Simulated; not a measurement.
# Mg3Au2, PBE: a self-consistent calculation at fixed positions

Program: an electronic-structure code (development build), plane waves with its own PAW datasets. The cell is a known structure type with other elements put in, then strained and with its atoms displaced. It was generated, and needn't be a real material.

## Input

Lengths are in Å, energies in eV and positions fractional. Keys for the starting density, mixing and convergence are left out.

```yaml
crystal:
  lattice:
    - [2.19024, 3.785561, -0.101563]
    - [-2.034543, 3.695669, -0.016299]
    - [-0.134785, -0.10757, 6.733794]
  atoms:
    - { symbol: Mg, position: [0.998823, 0.990829, 0.000203] }
    - { symbol: Au, position: [0.350448, 0.33506, 0.224489] }
    - { symbol: Au, position: [0.686638, 0.646554, 0.76363] }
    - { symbol: Mg, position: [0.345926, 0.316692, 0.626536] }
    - { symbol: Mg, position: [0.645021, 0.670457, 0.355294] }
kpoints:
  mp_grid: { grid: [5, 5, 3], shift: [0.5, 0.5, 0.5] }
magnetization:
  spin_polarized: false
scf:
  occupations: { method: fermi_dirac }
  lower_state_search: "off"
hamiltonian:
  pseudopotentials: { kind: paw }
  xc: pbe
basis:
  ecutwfc: 420
```

## Result

- Free energy: -32071.9132 eV per cell, -6414.3826 eV per atom (its zero depends on the PAW datasets)
- Energy extrapolated to zero smearing: -32071.8738 eV per cell
- Valence electrons: 68
- k-points at the start of the run: 38
- Spin: not polarised

Electrons near each atom are the smooth valence density's integral over a sphere (radii in Å: Mg 1.40, Au 1.40). The spheres may overlap, only waves up to 11 Å⁻¹ are summed, and the values aren't ionic charges.

| Atom | Electrons |
|---|---|
| Mg 1 | 8.88 |
| Au 2 | 17.95 |
| Au 3 | 17.92 |
| Mg 4 | 9.11 |
| Mg 5 | 9.16 |

Long-wave Fourier components of the smooth valence density, as its integral over the cell times exp(-iG·r), in electrons:

| h k l | d, Å | Re | Im |
|---|---|---|---|
| 0 0 1 | 6.727 | 1.32 | -0.54 |
| 1 0 0 | 3.741 | -14.9 | 1.39 |
| 1 1 0 | 3.737 | -11.7 | 0.75 |
| 0 1 0 | 3.611 | -14.2 | -0.70 |
| 0 0 2 | 3.364 | -19.4 | -2.11 |
| 1 0 -1 | 3.341 | 24.4 | -3.01 |
| 1 1 -1 | 3.310 | -2.13 | 2.98 |
| 1 1 1 | 3.225 | 22.7 | -0.67 |
| 0 1 1 | 3.207 | -0.71 | -0.32 |
| 1 0 1 | 3.202 | -1.05 | 3.11 |
| 0 1 -1 | 3.157 | 20.1 | 0.90 |
| 1 0 -2 | 2.566 | 31.5 | -3.51 |
| 1 1 -2 | 2.539 | 0.16 | 0.36 |
| 0 1 2 | 2.485 | 2.41 | -0.43 |

This state isn't known to be the ground state.
